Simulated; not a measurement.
# Lu2Si2O7, r2SCAN: a self-consistent calculation at fixed positions

Program: an electronic-structure code (development build), plane waves with its own PAW datasets. The cell matches entry 8100597 of the Crystallography Open Database, at 1.040 times its volume per atom.

## Input

Lengths are in Å, energies in eV and positions fractional. Keys for the starting density, mixing and convergence are left out.

```yaml
crystal:
  lattice:
    - [3.42569287, 4.47589419, 0.0]
    - [3.42569287, -4.47589419, 0.0]
    - [0.99166767, 0.0, -4.66943925]
  atoms:
    - { symbol: Lu, position: [0.30718, 0.69282, 0.0] }
    - { symbol: Lu, position: [0.69282, 0.30718, 0.0] }
    - { symbol: Si, position: [0.2196, 0.2196, 0.5879] }
    - { symbol: Si, position: [0.7804, 0.7804, 0.4121] }
    - { symbol: O, position: [0.0, 0.0, 0.5] }
    - { symbol: O, position: [0.3832, 0.3832, 0.2844] }
    - { symbol: O, position: [0.6168, 0.6168, 0.7156] }
    - { symbol: O, position: [0.3877, 0.0857, 0.78] }
    - { symbol: O, position: [0.9143, 0.6123, 0.22] }
    - { symbol: O, position: [0.6123, 0.9143, 0.22] }
    - { symbol: O, position: [0.0857, 0.3877, 0.78] }
kpoints:
  mp_grid: { grid: [4, 4, 4], shift: [0.5, 0.5, 0.0] }
magnetization:
  spin_polarized: false
scf:
  occupations: { method: fermi_dirac }
  lower_state_search: "off"
hamiltonian:
  pseudopotentials: { kind: paw }
  xc: r2scan
basis:
  ecutwfc: 500
```

## Result

- Free energy: -34765.6798 eV per cell, -3160.5163 eV per atom (its zero depends on the PAW datasets)
- Energy extrapolated to zero smearing: -34765.6798 eV per cell
- Valence electrons: 100
- k-points at the start of the run: 22
- Spin: not polarised

Electrons near each atom are the smooth valence density's integral over a sphere (radii in Å: Lu 1.40, Si 1.40, O 0.95). The spheres may overlap, only waves up to 11 Å⁻¹ are summed, and the values aren't ionic charges.

| Atom | Electrons |
|---|---|
| Lu 1 | 22.94 |
| Lu 2 | 22.94 |
| Si 3 | 6.88 |
| Si 4 | 6.88 |
| O 5 | 5.98 |
| O 6 | 5.90 |
| O 7 | 5.90 |
| O 8 | 5.87 |
| O 9 | 5.87 |
| O 10 | 5.87 |
| O 11 | 5.87 |

Long-wave Fourier components of the smooth valence density, as its integral over the cell times exp(-iG·r), in electrons:

| h k l | d, Å | Re | Im |
|---|---|---|---|
| 0 1 0 | 5.365 | -15.9 | 0.00 |
| 1 0 0 | 5.365 | -15.9 | 0.00 |
| 0 0 1 | 4.669 | 34.3 | 0.00 |
| 1 -1 0 | 4.476 | -17.5 | 0.00 |
| 0 1 1 | 3.854 | -10.8 | 0.00 |
| 1 0 1 | 3.854 | -10.8 | 0.00 |
| 1 1 0 | 3.351 | 20.7 | 0.00 |
| 0 1 -1 | 3.264 | -21.9 | 0.00 |
| 1 0 -1 | 3.264 | -21.9 | 0.00 |
| 1 -1 1 | 3.231 | -36.7 | 0.00 |
| 1 -1 -1 | 3.231 | -36.7 | 0.00 |
| 1 1 1 | 3.038 | 40.2 | 0.00 |
| 1 -2 0 | 2.726 | 25.4 | 0.00 |
| 2 -1 0 | 2.726 | 25.4 | 0.00 |

This state isn't known to be the ground state.
